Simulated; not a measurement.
# IrMn3N, a composed functional: a self-consistent calculation at fixed positions

Program: an electronic-structure code (development build), plane waves with its own PAW datasets. The cell matches entry 1009040 of the Crystallography Open Database, at 1.020 times its volume per atom.

## Input

Lengths are in Å, energies in eV and positions fractional. Keys for the starting density, mixing and convergence are left out.

```yaml
crystal:
  lattice:
    - [3.939041, 0.0, 0.0]
    - [0.0, 3.939041, 0.0]
    - [0.0, 0.0, 3.939041]
  atoms:
    - { symbol: Ir, position: [0.0, 0.0, 0.0] }
    - { symbol: Mn, position: [0.0, 0.5, 0.5] }
    - { symbol: Mn, position: [0.5, 0.0, 0.5] }
    - { symbol: Mn, position: [0.5, 0.5, 0.0] }
    - { symbol: "N", position: [0.5, 0.5, 0.5] }
kpoints:
  mp_grid: { grid: [3, 3, 3], shift: [0, 0, 0] }
magnetization:
  spin_polarized: false
scf:
  occupations: { method: fermi_dirac }
hamiltonian:
  pseudopotentials: { kind: paw }
  xc:
    exchange: pbe
    correlation: pbe
    exx: { coeff: 0.183, omega: 0.149 }
basis:
  ecutwfc: 420
```

## Result

The hybrid ran on the mesh above. Its free energy and density were then corrected to a 5×5×5 mesh, by adding the change that a PBE run showed between the two meshes.

- Free energy: -24009.5887 eV per cell, -4801.9177 eV per atom (its zero depends on the PAW datasets)
- Valence electrons: 67
- k-points at the start of the run: 4
- Spin: not polarised

Electrons near each atom are the smooth valence density's integral over a sphere (radii in Å: Ir 1.40, Mn 1.40, N 1.02). The spheres may overlap, only waves up to 11 Å⁻¹ are summed, and the values aren't ionic charges.

| Atom | Electrons |
|---|---|
| Ir 1 | 15.84 |
| Mn 2 | 14.89 |
| Mn 3 | 14.89 |
| Mn 4 | 14.89 |
| N 5 | 5.10 |

Long-wave Fourier components of the smooth valence density, as its integral over the cell times exp(-iG·r), in electrons:

| h k l | d, Å | Re | Im |
|---|---|---|---|
| 0 0 1 | 3.939 | -3.44 | 0.00 |
| 0 1 0 | 3.939 | -3.44 | 0.00 |
| 1 0 0 | 3.939 | -3.44 | 0.00 |
| 0 1 1 | 2.785 | 2.33 | 0.00 |
| 0 1 -1 | 2.785 | 2.33 | 0.00 |
| 1 0 1 | 2.785 | 2.33 | 0.00 |
| 1 0 -1 | 2.785 | 2.33 | 0.00 |
| 1 1 0 | 2.785 | 2.33 | 0.00 |
| 1 -1 0 | 2.785 | 2.33 | 0.00 |
| 1 1 1 | 2.274 | 29.7 | 0.00 |
| 1 1 -1 | 2.274 | 29.7 | 0.00 |
| 1 -1 1 | 2.274 | 29.7 | 0.00 |
| 1 -1 -1 | 2.274 | 29.7 | 0.00 |
| 0 0 2 | 1.970 | 29.5 | 0.00 |

This state isn't known to be the ground state.
